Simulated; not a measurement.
# F24Rb8Co4, a composed functional: a self-consistent calculation at fixed positions

Program: an electronic-structure code (development build), plane waves with its own PAW datasets. The cell is a slab in vacuum. It was generated, and needn't be a real material.

## Input

Lengths are in Å, energies in eV and positions fractional. Keys for the starting density, mixing and convergence are left out.

```yaml
crystal:
  lattice:
    - [5.932468, 0.0, 0.0]
    - [3.026876, 5.114169, 0.0]
    - [0.0, 0.0, 34.38155492]
  atoms:
    - { symbol: F, position: [0.042163, 0.443044, 0.31379439] }
    - { symbol: F, position: [0.382115, 0.824046, 0.45673803] }
    - { symbol: F, position: [0.740765, 0.157127, 0.59765345] }
    - { symbol: F, position: [0.055076, 0.537494, 0.74787051] }
    - { symbol: F, position: [0.421953, 0.072152, 0.31247445] }
    - { symbol: F, position: [0.773097, 0.400524, 0.45197685] }
    - { symbol: F, position: [0.102945, 0.791639, 0.60073125] }
    - { symbol: F, position: [0.463209, 0.114836, 0.7504838] }
    - { symbol: F, position: [0.300446, 0.911293, 0.25637918] }
    - { symbol: F, position: [0.629308, 0.292592, 0.39861986] }
    - { symbol: F, position: [0.971596, 0.647353, 0.54650021] }
    - { symbol: F, position: [0.310537, 0.995536, 0.68965749] }
    - { symbol: F, position: [0.91439, 0.315216, 0.251579] }
    - { symbol: F, position: [0.237381, 0.691473, 0.40326315] }
    - { symbol: F, position: [0.6065, 0.012664, 0.53888905] }
    - { symbol: F, position: [0.93887, 0.388656, 0.68868327] }
    - { symbol: F, position: [0.301045, 0.313517, 0.25312676] }
    - { symbol: F, position: [0.626816, 0.654816, 0.40049739] }
    - { symbol: F, position: [0.988899, 0.045076, 0.54537795] }
    - { symbol: F, position: [0.328406, 0.371669, 0.68966192] }
    - { symbol: F, position: [0.046494, 0.059214, 0.31210302] }
    - { symbol: F, position: [0.39001, 0.408887, 0.45616272] }
    - { symbol: F, position: [0.731351, 0.780695, 0.60198736] }
    - { symbol: F, position: [0.082637, 0.159993, 0.74802121] }
    - { symbol: Rb, position: [0.521676, 0.498442, 0.31899526] }
    - { symbol: Rb, position: [0.823079, 0.916292, 0.46370296] }
    - { symbol: Rb, position: [0.18022, 0.211628, 0.61071546] }
    - { symbol: Rb, position: [0.520923, 0.606131, 0.75277442] }
    - { symbol: Rb, position: [0.843833, 0.843894, 0.24722559] }
    - { symbol: Rb, position: [0.186808, 0.203651, 0.39397481] }
    - { symbol: Rb, position: [0.507044, 0.599235, 0.53439558] }
    - { symbol: Rb, position: [0.844606, 0.949731, 0.68277589] }
    - { symbol: Co, position: [0.171248, 0.164714, 0.28207415] }
    - { symbol: Co, position: [0.523228, 0.537235, 0.42401698] }
    - { symbol: Co, position: [0.840496, 0.898279, 0.57429343] }
    - { symbol: Co, position: [0.194881, 0.249682, 0.72166672] }
kpoints:
  mp_grid: { grid: [4, 4, 1], shift: [0.5, 0.0, 0.0] }
magnetization:
  spin_polarized: false
scf:
  occupations: { method: fermi_dirac }
  lower_state_search: "off"
hamiltonian:
  pseudopotentials: { kind: paw }
  xc: { exchange: { pbe: 0.72, slater: 0.28 }, correlation: pbe }
efield:
  axis: 3
  dipole_correction: true
basis:
  ecutwfc: 420
```

## Result

- Free energy: -65467.4693 eV per cell, -1818.5408 eV per atom (its zero depends on the PAW datasets)
- Energy extrapolated to zero smearing: -65466.9608 eV per cell
- Valence electrons: 308
- k-points at the start of the run: 8
- Spin: not polarised

Electrons near each atom are the smooth valence density's integral over a sphere (radii in Å: F 0.96, Rb 1.40, Co 1.39). The spheres may overlap, only waves up to 11 Å⁻¹ are summed, and the values aren't ionic charges.

| Atom | Electrons |
|---|---|
| F 1 | 6.72 |
| F 2 | 6.70 |
| F 3 | 6.91 |
| F 4 | 6.75 |
| F 5 | 6.79 |
| F 6 | 6.86 |
| F 7 | 6.83 |
| F 8 | 6.77 |
| F 9 | 6.88 |
| F 10 | 6.95 |
| F 11 | 6.85 |
| F 12 | 6.77 |
| F 13 | 6.77 |
| F 14 | 6.84 |
| F 15 | 6.76 |
| F 16 | 6.75 |
| F 17 | 6.73 |
| F 18 | 7.25 |
| F 19 | 6.71 |
| F 20 | 6.77 |
| F 21 | 6.88 |
| F 22 | 6.76 |
| F 23 | 6.97 |
| F 24 | 7.30 |
| Rb 25 | 7.45 |
| Rb 26 | 7.47 |
| Rb 27 | 7.46 |
| Rb 28 | 7.44 |
| Rb 29 | 7.44 |
| Rb 30 | 7.45 |
| Rb 31 | 7.46 |
| Rb 32 | 7.46 |
| Co 33 | 21.78 |
| Co 34 | 23.79 |
| Co 35 | 22.94 |
| Co 36 | 22.54 |

Long-wave Fourier components of the smooth valence density, as its integral over the cell times exp(-iG·r), in electrons:

| h k l | d, Å | Re | Im |
|---|---|---|---|
| 0 0 1 | 34.382 | -166 | 0.08 |
| 0 0 2 | 17.191 | -44.0 | 2.42 |
| 0 0 3 | 11.460 | 47.1 | -2.82 |
| 0 0 4 | 8.595 | 49.5 | -0.69 |
| 0 0 5 | 6.876 | -14.7 | 1.67 |
| 0 0 6 | 5.730 | -96.8 | 1.75 |
| 1 1 0 | 5.158 | -14.9 | -16.6 |
| 0 1 0 | 5.114 | 12.0 | -28.8 |
| 1 0 0 | 5.105 | 10.1 | -22.3 |
| 1 1 1 | 5.101 | -43.3 | -30.4 |
| 1 1 -1 | 5.101 | 10.2 | 16.7 |
| 0 1 1 | 5.059 | -6.21 | 2.51 |
| 0 1 -1 | 5.059 | -0.60 | -19.7 |
| 1 0 1 | 5.050 | -0.87 | 2.47 |

This state isn't known to be the ground state.
